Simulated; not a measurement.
# GaP, r2SCAN: a self-consistent calculation at fixed positions

Program: an electronic-structure code (development build), plane waves with its own PAW datasets. The cell is a known structure type with other elements put in, at an estimated volume. It was generated, and needn't be a real material.

## Input

Lengths are in Å, energies in eV and positions fractional. Keys for the starting density, mixing and convergence are left out.

```yaml
crystal:
  lattice:
    - [0.0, 2.710702, 2.710702]
    - [2.710702, 0.0, 2.710702]
    - [2.710702, 2.710702, 0.0]
  atoms:
    - { symbol: Ga, position: [0.0, 0.0, 0.0] }
    - { symbol: P, position: [0.25, 0.25, 0.25] }
kpoints:
  mp_grid: { grid: [6, 6, 6], shift: [0.0, 0.0, 0.0] }
magnetization:
  spin_polarized: false
scf:
  occupations: { method: fermi_dirac }
  lower_state_search: "off"
hamiltonian:
  pseudopotentials: { kind: paw }
  xc: r2scan
basis:
  ecutwfc: 500
```

## Result

- Free energy: -4550.4676 eV per cell, -2275.2338 eV per atom (its zero depends on the PAW datasets)
- Energy extrapolated to zero smearing: -4550.4676 eV per cell
- Valence electrons: 18
- k-points at the start of the run: 16
- Spin: not polarised

Electrons near each atom are the smooth valence density's integral over a sphere (radii in Å: Ga 1.40, P 1.39). The spheres may overlap, only waves up to 11 Å⁻¹ are summed, and the values aren't ionic charges.

| Atom | Electrons |
|---|---|
| Ga 1 | 12.34 |
| P 2 | 4.72 |

Long-wave Fourier components of the smooth valence density, as its integral over the cell times exp(-iG·r), in electrons:

| h k l | d, Å | Re | Im |
|---|---|---|---|
| 0 0 1 | 3.130 | 9.29 | -2.00 |
| 0 1 0 | 3.130 | 9.29 | -2.00 |
| 1 0 0 | 3.130 | 9.29 | -2.00 |
| 1 1 1 | 3.130 | 9.29 | 2.00 |
| 0 1 1 | 2.711 | 7.17 | 0.00 |
| 1 0 1 | 2.711 | 7.17 | 0.00 |
| 1 1 0 | 2.711 | 7.17 | 0.00 |
| 0 1 -1 | 1.917 | 6.89 | 0.00 |
| 1 0 -1 | 1.917 | 6.89 | 0.00 |
| 1 1 2 | 1.917 | 6.89 | 0.00 |
| 1 -1 0 | 1.917 | 6.89 | 0.00 |
| 1 2 1 | 1.917 | 6.89 | 0.00 |
| 2 1 1 | 1.917 | 6.89 | 0.00 |
| 1 1 -1 | 1.635 | 5.79 | 0.17 |

This state isn't known to be the ground state.
